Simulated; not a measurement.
# Ge2Ag2La2, HSE06: a self-consistent calculation at fixed positions

Program: an electronic-structure code (development build), plane waves with its own PAW datasets. The cell is strained, with displaced atoms. It was generated, and needn't be a real material.

## Input

Lengths are in Å, energies in eV and positions fractional. Keys for the starting density, mixing and convergence are left out.

```yaml
crystal:
  lattice:
    - [2.239864, 3.815105, 0.011925]
    - [-2.202836, 3.793727, -0.07217]
    - [0.145675, -0.060253, 7.790361]
  atoms:
    - { symbol: Ge, position: [0.244855, 0.297811, 0.42426] }
    - { symbol: Ge, position: [0.67174, 0.646077, 0.958814] }
    - { symbol: Ag, position: [0.367562, 0.351168, 0.019013] }
    - { symbol: Ag, position: [0.619609, 0.646924, 0.502085] }
    - { symbol: La, position: [0.017911, 0.975011, 0.244798] }
    - { symbol: La, position: [0.009311, 0.017528, 0.722068] }
kpoints:
  mp_grid: { grid: [3, 3, 2], shift: [0, 0, 0] }
magnetization:
  spin_polarized: false
scf:
  occupations: { method: fermi_dirac }
hamiltonian:
  pseudopotentials: { kind: paw }
  xc: hse06
basis:
  ecutwfc: 420
```

## Result

The hybrid ran on the mesh above. Its free energy and density were then corrected to a 5×5×3 mesh, by adding the change that a PBE run showed between the two meshes.

- Free energy: -36290.4950 eV per cell, -6048.4158 eV per atom (its zero depends on the PAW datasets)
- Valence electrons: 88
- k-points at the start of the run: 10
- Spin: not polarised

Electrons near each atom are the smooth valence density's integral over a sphere (radii in Å: Ge 1.40, Ag 1.40, La 1.40). The spheres may overlap, only waves up to 11 Å⁻¹ are summed, and the values aren't ionic charges.

| Atom | Electrons |
|---|---|
| Ge 1 | 13.37 |
| Ge 2 | 13.18 |
| Ag 3 | 18.35 |
| Ag 4 | 18.38 |
| La 5 | 8.36 |
| La 6 | 8.21 |

Long-wave Fourier components of the smooth valence density, as the integral over the cell of the density times exp(-iG·r), in electrons:

| h k l | d, Å | Re | Im |
|---|---|---|---|
| 0 0 1 | 7.785 | -0.38 | -4.71 |
| 0 0 2 | 3.893 | 34.0 | 8.34 |
| 1 0 0 | 3.852 | -14.1 | -3.14 |
| 0 1 0 | 3.818 | -16.3 | -1.62 |
| 1 1 0 | 3.804 | -8.39 | -8.04 |
| 1 0 1 | 3.487 | -13.9 | -1.86 |
| 0 1 -1 | 3.484 | 3.05 | -5.58 |
| 1 1 -1 | 3.439 | -3.73 | 12.0 |
| 1 0 -1 | 3.419 | 3.94 | -0.68 |
| 1 1 1 | 3.397 | 9.35 | 19.3 |
| 0 1 1 | 3.374 | -10.8 | -4.39 |
| 0 1 -2 | 2.783 | -28.6 | 5.82 |
| 1 0 2 | 2.772 | -25.1 | 0.65 |
| 1 1 -2 | 2.743 | -22.7 | 3.95 |

This state isn't known to be the ground state.
